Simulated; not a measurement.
# P4In4, r2SCAN: a self-consistent calculation at fixed positions

Program: an electronic-structure code (development build), plane waves with its own PAW datasets. The cell is a crystal's, with a point defect. It was generated, and needn't be a real material.

## Input

Lengths are in Å, energies in eV and positions fractional. Keys for the starting density, mixing and convergence are left out.

```yaml
crystal:
  lattice:
    - [-5.890306, 0.045789, 0.021708]
    - [-0.021708, -0.004518, 5.783371]
    - [2.88851, 6.070097, 2.876313]
  atoms:
    - { symbol: P, position: [0.891109, 0.121797, 0.25537] }
    - { symbol: P, position: [0.378034, 0.620969, 0.240072] }
    - { symbol: In, position: [0.631503, 0.861347, 0.753231] }
    - { symbol: P, position: [0.126915, 0.369347, 0.725913] }
    - { symbol: In, position: [0.972036, 0.02047, 0.984728] }
    - { symbol: In, position: [0.506429, 0.513843, 0.993634] }
    - { symbol: In, position: [0.742449, 0.747269, 0.515665] }
    - { symbol: P, position: [0.241826, 0.244236, 0.49551] }
kpoints:
  mp_grid: { grid: [4, 4, 3], shift: [0.0, 0.5, 0.0] }
magnetization:
  spin_polarized: false
scf:
  occupations: { method: fermi_dirac }
  lower_state_search: "off"
hamiltonian:
  pseudopotentials: { kind: paw }
  xc: r2scan
total_charge: 2
basis:
  ecutwfc: 500
```

## Result

- Free energy: -25495.3973 eV per cell, -3186.9247 eV per atom (its zero depends on the PAW datasets)
- Energy extrapolated to zero smearing: -25495.3338 eV per cell
- Valence electrons: 70
- k-points at the start of the run: 24
- Spin: not polarised

Electrons near each atom are the smooth valence density's integral over a sphere (radii in Å: P 1.39, In 1.40). The spheres may overlap, only waves up to 11 Å⁻¹ are summed, and the values aren't ionic charges.

| Atom | Electrons |
|---|---|
| P 1 | 4.28 |
| P 2 | 4.19 |
| In 3 | 11.77 |
| P 4 | 4.25 |
| In 5 | 11.47 |
| In 6 | 11.50 |
| In 7 | 11.51 |
| P 8 | 4.14 |

Long-wave Fourier components of the smooth valence density, as its integral over the cell times exp(-iG·r), in electrons:

| h k l | d, Å | Re | Im |
|---|---|---|---|
| 0 0 1 | 6.095 | 6.97 | 9.62 |
| 1 0 0 | 5.335 | -4.96 | 14.4 |
| 1 0 -1 | 5.272 | 6.16 | -0.05 |
| 0 1 0 | 5.228 | 4.26 | 12.1 |
| 0 1 1 | 5.222 | -6.34 | -1.65 |
| 1 1 0 | 4.142 | 0.05 | -2.31 |
| 1 -1 -1 | 4.111 | 13.1 | -0.23 |
| 1 1 1 | 3.441 | 27.7 | -14.7 |
| 1 -1 0 | 3.427 | 28.3 | 18.1 |
| 1 1 -1 | 3.410 | 26.8 | 14.7 |
| 1 -1 -2 | 3.390 | 24.7 | -12.3 |
| 1 0 1 | 3.369 | -6.05 | -8.03 |
| 0 1 -1 | 3.327 | 5.75 | -10.3 |
| 0 1 2 | 3.322 | -2.67 | 2.83 |

This state isn't known to be the ground state.
